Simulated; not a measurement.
# H6SrLiYb2, PBE: a self-consistent calculation at fixed positions

Program: an electronic-structure code (development build), plane waves with its own PAW datasets. The cell is a crystal's, with a point defect. It was generated, and needn't be a real material.

## Input

Lengths are in Å, energies in eV and positions fractional. Keys for the starting density, mixing and convergence are left out.

```yaml
crystal:
  lattice:
    - [7.567704, -0.092994, -0.057777]
    - [-0.046497, 3.781799, -0.00418]
    - [-0.028888, -0.00418, 3.720553]
  atoms:
    - { symbol: H, position: [0.264171, 0.0598, 0.94704] }
    - { symbol: H, position: [0.763148, 0.017458, 0.007918] }
    - { symbol: H, position: [0.008274, 0.518262, 0.009392] }
    - { symbol: H, position: [0.487862, 0.483724, 0.981087] }
    - { symbol: H, position: [0.005091, 0.950342, 0.510248] }
    - { symbol: H, position: [0.487434, 0.996601, 0.460497] }
    - { symbol: Sr, position: [0.996886, 0.94245, 0.939347] }
    - { symbol: Li, position: [0.520762, 0.979314, 0.021895] }
    - { symbol: Yb, position: [0.263136, 0.541341, 0.474031] }
    - { symbol: Yb, position: [0.765562, 0.503715, 0.499197] }
kpoints:
  mp_grid: { grid: [3, 5, 5], shift: [0.0, 0.0, 0.0] }
magnetization:
  spin_polarized: false
scf:
  occupations: { method: fermi_dirac }
  lower_state_search: "off"
hamiltonian:
  pseudopotentials: { kind: paw }
  xc: pbe
basis:
  ecutwfc: 420
```

## Result

- Free energy: -31431.1765 eV per cell, -3143.1177 eV per atom (its zero depends on the PAW datasets)
- Energy extrapolated to zero smearing: -31431.1102 eV per cell
- Valence electrons: 67
- k-points at the start of the run: 38
- Spin: not polarised

Electrons near each atom are the smooth valence density's integral over a sphere (radii in Å: H 0.66, Sr 1.40, Li 1.40, Yb 1.40). The spheres may overlap, only waves up to 11 Å⁻¹ are summed, and the values aren't ionic charges.

| Atom | Electrons |
|---|---|
| H 1 | 0.66 |
| H 2 | 0.70 |
| H 3 | 0.77 |
| H 4 | 0.63 |
| H 5 | 0.80 |
| H 6 | 0.64 |
| Sr 7 | 9.02 |
| Li 8 | 3.17 |
| Yb 9 | 22.03 |
| Yb 10 | 22.07 |

Long-wave Fourier components of the smooth valence density, as its integral over the cell times exp(-iG·r), in electrons:

| h k l | d, Å | Re | Im |
|---|---|---|---|
| 1 0 0 | 7.565 | 6.33 | 0.25 |
| 2 0 0 | 3.783 | -26.5 | 6.74 |
| 0 1 0 | 3.781 | -26.9 | 7.46 |
| 0 0 1 | 3.720 | -27.2 | -1.09 |
| 1 -1 0 | 3.416 | -1.14 | -1.83 |
| 1 0 -1 | 3.359 | 5.09 | -2.33 |
| 1 1 0 | 3.349 | 6.42 | 1.57 |
| 1 0 1 | 3.318 | 0.18 | 2.69 |
| 2 -1 0 | 2.708 | 34.7 | -3.49 |
| 2 0 -1 | 2.673 | 33.7 | -9.03 |
| 0 1 -1 | 2.655 | 33.2 | -6.87 |
| 0 1 1 | 2.648 | 33.7 | 0.29 |
| 2 1 0 | 2.642 | 32.8 | -7.41 |
| 2 0 1 | 2.632 | 33.9 | -2.12 |

This state isn't known to be the ground state.
